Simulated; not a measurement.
# Mn2BrP, PBE: a self-consistent calculation at fixed positions

Program: an electronic-structure code (development build), plane waves with its own PAW datasets. The cell is a known structure type with other elements put in, at an estimated volume. It was generated, and needn't be a real material.

## Input

Lengths are in Å, energies in eV and positions fractional. Keys for the starting density, mixing and convergence are left out.

```yaml
crystal:
  lattice:
    - [1.905761, 3.300874, 0.0]
    - [-1.905761, 3.300874, 0.0]
    - [0.0, -2.200582, 6.345293]
  atoms:
    - { symbol: Mn, position: [0.23728, 0.23728, 0.71184] }
    - { symbol: Mn, position: [0.76272, 0.76272, 0.28816] }
    - { symbol: Br, position: [0.0, 0.0, 0.0] }
    - { symbol: P, position: [0.5, 0.5, 0.5] }
kpoints:
  mp_grid: { grid: [6, 6, 3], shift: [0.5, 0.5, 0.0] }
magnetization:
  spin_polarized: false
scf:
  occupations: { method: fermi_dirac }
  lower_state_search: "off"
hamiltonian:
  pseudopotentials: { kind: paw }
  xc: pbe
basis:
  ecutwfc: 420
```

## Result

- Free energy: -11333.3039 eV per cell, -2833.3260 eV per atom (its zero depends on the PAW datasets)
- Energy extrapolated to zero smearing: -11333.0515 eV per cell
- Valence electrons: 42
- k-points at the start of the run: 33
- Spin: not polarised

Electrons near each atom are the smooth valence density's integral over a sphere (radii in Å: Mn 1.40, Br 1.40, P 1.39). The spheres may overlap, only waves up to 11 Å⁻¹ are summed, and the values aren't ionic charges.

| Atom | Electrons |
|---|---|
| Mn 1 | 14.04 |
| Mn 2 | 14.04 |
| Br 3 | 6.06 |
| P 4 | 4.44 |

Long-wave Fourier components of the smooth valence density, as its integral over the cell times exp(-iG·r), in electrons:

| h k l | d, Å | Re | Im |
|---|---|---|---|
| 0 0 1 | 6.345 | -4.85 | 0.00 |
| 1 0 0 | 3.252 | 2.91 | 0.00 |
| 1 1 -1 | 3.252 | 2.91 | 0.00 |
| 0 1 0 | 3.252 | 2.91 | 0.00 |
| 0 0 2 | 3.173 | -13.9 | 0.00 |
| 1 0 -1 | 3.119 | -16.0 | 0.00 |
| 0 1 -1 | 3.119 | -16.0 | 0.00 |
| 1 1 0 | 3.119 | -16.0 | 0.00 |
| 1 0 1 | 2.712 | 22.0 | 0.00 |
| 0 1 1 | 2.712 | 22.0 | 0.00 |
| 1 1 -2 | 2.712 | 22.0 | 0.00 |
| 1 0 -2 | 2.494 | 8.07 | 0.00 |
| 0 1 -2 | 2.494 | 8.07 | 0.00 |
| 1 1 1 | 2.494 | 8.07 | 0.00 |

This state isn't known to be the ground state.
